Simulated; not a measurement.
# Hg15CdSr8, a composed functional: a self-consistent calculation at fixed positions

Program: an electronic-structure code (development build), plane waves with its own PAW datasets. The cell is a crystal's, with a point defect. It was generated, and needn't be a real material.

## Input

Lengths are in Å, energies in eV and positions fractional. Keys for the starting density, mixing and convergence are left out.

```yaml
crystal:
  lattice:
    - [2.387336, 4.157801, -3.953683]
    - [-4.884748, 8.565895, 8.113395]
    - [4.916456, 0.061594, 8.065637]
  atoms:
    - { symbol: Hg, position: [0.460478, 0.108551, 0.879248] }
    - { symbol: Hg, position: [0.230098, 0.223077, 0.140962] }
    - { symbol: Hg, position: [0.463691, 0.613669, 0.877351] }
    - { symbol: Hg, position: [0.213121, 0.722551, 0.122415] }
    - { symbol: Hg, position: [0.971898, 0.36201, 0.36409] }
    - { symbol: Hg, position: [0.729182, 0.484805, 0.627349] }
    - { symbol: Hg, position: [0.952591, 0.845912, 0.3788] }
    - { symbol: Hg, position: [0.695796, 0.97614, 0.62306] }
    - { symbol: Hg, position: [0.302004, 0.020782, 0.388227] }
    - { symbol: Hg, position: [0.042527, 0.14807, 0.620032] }
    - { symbol: Hg, position: [0.279688, 0.516079, 0.376462] }
    - { symbol: Hg, position: [0.037274, 0.658337, 0.622614] }
    - { symbol: Hg, position: [0.764376, 0.260238, 0.877887] }
    - { symbol: Hg, position: [0.530241, 0.401123, 0.117198] }
    - { symbol: Cd, position: [0.766647, 0.767654, 0.873376] }
    - { symbol: Hg, position: [0.558945, 0.899484, 0.119879] }
    - { symbol: Sr, position: [0.993264, 0.985619, 0.00423] }
    - { symbol: Sr, position: [0.99534, 0.501541, 0.996153] }
    - { symbol: Sr, position: [0.486523, 0.253846, 0.477475] }
    - { symbol: Sr, position: [0.244621, 0.376447, 0.748745] }
    - { symbol: Sr, position: [0.495791, 0.744854, 0.509705] }
    - { symbol: Sr, position: [0.233655, 0.882732, 0.737767] }
    - { symbol: Sr, position: [0.793049, 0.131914, 0.260881] }
    - { symbol: Sr, position: [0.75086, 0.621409, 0.262554] }
kpoints:
  mp_grid: { grid: [3, 2, 2], shift: [0.0, 0.0, 0.5] }
magnetization:
  spin_polarized: false
scf:
  occupations: { method: fermi_dirac, width: 0.0709 }
  lower_state_search: "off"
hamiltonian:
  pseudopotentials: { kind: paw }
  xc: { exchange: r2scan, correlation: pbe }
basis:
  ecutwfc: 500
```

## Result

- Free energy: -244106.1199 eV per cell, -10171.0883 eV per atom (its zero depends on the PAW datasets)
- Energy extrapolated to zero smearing: -244106.0109 eV per cell
- Valence electrons: 400
- k-points at the start of the run: 6
- Spin: not polarised

Electrons near each atom are the smooth valence density's integral over a sphere (radii in Å: Hg 1.40, Cd 1.40, Sr 1.40). The spheres may overlap, only waves up to 11 Å⁻¹ are summed, and the values aren't ionic charges.

| Atom | Electrons |
|---|---|
| Hg 1 | 18.73 |
| Hg 2 | 18.68 |
| Hg 3 | 18.73 |
| Hg 4 | 18.65 |
| Hg 5 | 18.74 |
| Hg 6 | 18.67 |
| Hg 7 | 18.73 |
| Hg 8 | 18.72 |
| Hg 9 | 18.73 |
| Hg 10 | 18.66 |
| Hg 11 | 18.73 |
| Hg 12 | 18.74 |
| Hg 13 | 18.69 |
| Hg 14 | 18.68 |
| Cd 15 | 18.88 |
| Hg 16 | 18.67 |
| Sr 17 | 8.00 |
| Sr 18 | 8.01 |
| Sr 19 | 8.01 |
| Sr 20 | 7.99 |
| Sr 21 | 8.01 |
| Sr 22 | 8.02 |
| Sr 23 | 8.01 |
| Sr 24 | 8.01 |

Long-wave Fourier components of the smooth valence density, as the integral over the cell of the density times exp(-iG·r), in electrons:

| h k l | d, Å | Re | Im |
|---|---|---|---|
| 0 1 0 | 11.971 | -0.36 | 3.24 |
| 0 0 1 | 8.375 | -2.41 | -1.08 |
| 0 1 1 | 8.287 | -6.86 | 3.17 |
| 0 1 -1 | 5.986 | 4.25 | -3.83 |
| 0 2 0 | 5.985 | -3.48 | -4.36 |
| 0 2 1 | 5.890 | 0.51 | -4.12 |
| 1 0 0 | 5.846 | -3.79 | 1.17 |
| 1 0 -1 | 5.751 | -5.26 | 9.61 |
| 1 -1 -1 | 5.676 | -2.16 | 4.95 |
| 1 1 0 | 5.290 | -10.5 | 4.97 |
| 1 -1 0 | 5.217 | 2.21 | -0.30 |
| 1 1 -1 | 4.801 | 1.89 | 1.89 |
| 1 -2 -1 | 4.672 | 7.15 | -0.99 |
| 0 1 2 | 4.443 | 7.97 | 2.88 |

This state isn't known to be the ground state.
